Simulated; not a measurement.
# GaRh, a composed functional: a self-consistent calculation at fixed positions

Program: an electronic-structure code (development build), plane waves with its own PAW datasets. The cell matches entry 1540930 of the Crystallography Open Database, at 1.027 times its volume per atom.

## Input

Lengths are in Å, energies in eV and positions fractional. Keys for the starting density, mixing and convergence are left out.

```yaml
crystal:
  lattice:
    - [3.030432, 0.0, 0.0]
    - [0.0, 3.030432, 0.0]
    - [0.0, 0.0, 3.030432]
  atoms:
    - { symbol: Ga, position: [0.0, 0.0, 0.0] }
    - { symbol: Rh, position: [0.5, 0.5, 0.5] }
kpoints:
  mp_grid: { grid: [4, 4, 4], shift: [0, 0, 0] }
magnetization:
  spin_polarized: false
scf:
  occupations: { method: fermi_dirac }
hamiltonian:
  pseudopotentials: { kind: paw }
  xc:
    exchange: hjs_pbesol
    correlation: pbesol
    exx: { coeff: 0.26, omega: 0.23 }
basis:
  ecutwfc: 420
```

## Result

The hybrid ran on the mesh above. Its free energy and density were then corrected to a 6×6×6 mesh, by adding the change that a PBEsol run showed between the two meshes.

- Free energy: -10116.1507 eV per cell, -5058.0754 eV per atom (its zero depends on the PAW datasets)
- Valence electrons: 30
- k-points at the start of the run: 10
- Spin: not polarised

Electrons near each atom are the smooth valence density's integral over a sphere (radii in Å: Ga 1.40, Rh 1.40). The spheres may overlap, only waves up to 11 Å⁻¹ are summed, and the values aren't ionic charges.

| Atom | Electrons |
|---|---|
| Ga 1 | 12.27 |
| Rh 2 | 16.53 |

Long-wave Fourier components of the smooth valence density, as its integral over the cell times exp(-iG·r), in electrons:

| h k l | d, Å | Re | Im |
|---|---|---|---|
| 0 0 1 | 3.030 | -1.73 | 0.00 |
| 0 1 0 | 3.030 | -1.73 | 0.00 |
| 1 0 0 | 3.030 | -1.73 | 0.00 |
| 0 1 1 | 2.143 | 14.7 | 0.00 |
| 0 1 -1 | 2.143 | 14.7 | 0.00 |
| 1 0 1 | 2.143 | 14.7 | 0.00 |
| 1 0 -1 | 2.143 | 14.7 | 0.00 |
| 1 1 0 | 2.143 | 14.7 | 0.00 |
| 1 -1 0 | 2.143 | 14.7 | 0.00 |
| 1 1 1 | 1.750 | 0.94 | 0.00 |
| 1 1 -1 | 1.750 | 0.94 | 0.00 |
| 1 -1 1 | 1.750 | 0.94 | 0.00 |
| 1 -1 -1 | 1.750 | 0.94 | 0.00 |
| 0 0 2 | 1.515 | 9.32 | 0.00 |

This state isn't known to be the ground state.
